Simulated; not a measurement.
# CuO6TeBa2, PBE +U: a self-consistent calculation at fixed positions

Program: an electronic-structure code (development build), plane waves with its own PAW datasets. The cell is strained, with displaced atoms. It was generated, and needn't be a real material.

## Input

Lengths are in Å, energies in eV and positions fractional. Keys for the starting density, mixing and convergence are left out.

```yaml
crystal:
  lattice:
    - [-0.02624, 5.851484, -0.052135]
    - [5.443377, -0.02624, 0.054468]
    - [2.666465, 2.952922, -4.365967]
  atoms:
    - { symbol: Cu, position: [0.033696, 0.041372, 0.97987], spin: 1.0 }
    - { symbol: O, position: [0.251834, 0.277315, 0.996408] }
    - { symbol: O, position: [0.263636, 0.76899, 0.015747] }
    - { symbol: O, position: [0.752589, 0.774994, 0.978985] }
    - { symbol: O, position: [0.732188, 0.237361, 0.0306] }
    - { symbol: Te, position: [0.523493, 0.518875, 0.951785] }
    - { symbol: O, position: [0.304201, 0.274218, 0.43195] }
    - { symbol: O, position: [0.707352, 0.727482, 0.577645] }
    - { symbol: Ba, position: [0.758818, 0.236635, 0.49476] }
    - { symbol: Ba, position: [0.255875, 0.727885, 0.505488] }
kpoints:
  mp_grid: { grid: [4, 4, 4], shift: [0.5, 0.5, 0.5] }
magnetization:
  spin_polarized: true
scf:
  occupations: { method: fermi_dirac }
  lower_state_search: "off"
hamiltonian:
  pseudopotentials: { kind: paw }
  xc: pbe
  hubbard: { projectors: atomic, sites: [{ species: Cu, l: d, u_eff: 4.12 }] }
basis:
  ecutwfc: 420
```

## Result

- Free energy: -28908.1767 eV per cell, -2890.8177 eV per atom (its zero depends on the PAW datasets)
- Energy extrapolated to zero smearing: -28908.1518 eV per cell
- Valence electrons: 91
- k-points at the start of the run: 32
- Spin: collinear
- Total spin moment of the cell: about 1.0 μB

Electrons near each atom are the smooth valence density's integral over a sphere (radii in Å: Cu 1.40, O 0.95, Te 1.40, Ba 1.40). The spheres may overlap, only waves up to 11 Å⁻¹ are summed, and the values aren't ionic charges. The spin moments are the program's own, from other spheres that don't overlap.

| Atom | Electrons | Spin moment, μB |
|---|---|---|
| Cu 1 | 18.74 | 0.49 |
| O 2 | 5.80 | 0.05 |
| O 3 | 5.67 | 0.08 |
| O 4 | 5.64 | 0.07 |
| O 5 | 5.67 | 0.09 |
| Te 6 | 15.68 | 0.00 |
| O 7 | 5.60 | 0.10 |
| O 8 | 6.00 | 0.01 |
| Ba 9 | 7.42 | 0.00 |
| Ba 10 | 7.41 | 0.00 |

Eigenvalues of the Hubbard occupation matrices (spin up; spin down):

- Cu 1 3d: 0.99 0.99 1.00 1.00 1.00; 0.61 0.98 1.00 1.00 1.00

Long-wave Fourier components of the smooth valence density, as its integral over the cell times exp(-iG·r), in electrons:

| h k l | d, Å | Re | Im |
|---|---|---|---|
| 1 0 1 | 4.901 | 2.05 | -3.08 |
| 1 0 0 | 4.821 | 0.04 | -1.68 |
| 0 1 0 | 4.660 | 3.18 | -2.87 |
| 0 1 1 | 4.579 | 1.17 | -4.16 |
| 0 0 1 | 4.366 | 27.6 | 5.10 |
| 1 -1 0 | 4.003 | 26.9 | 3.00 |
| 1 1 1 | 3.967 | 25.9 | -6.93 |
| 1 -1 1 | 2.990 | 20.8 | 7.50 |
| 1 1 0 | 2.939 | 19.9 | -6.60 |
| 1 1 2 | 2.933 | 20.6 | -1.30 |
| 2 0 1 | 2.925 | 20.3 | -5.03 |
| 1 -1 -1 | 2.912 | 21.9 | -5.99 |
| 0 2 1 | 2.721 | 18.7 | -0.23 |
| 1 0 2 | 2.625 | 9.74 | -3.60 |

This state isn't known to be the ground state.
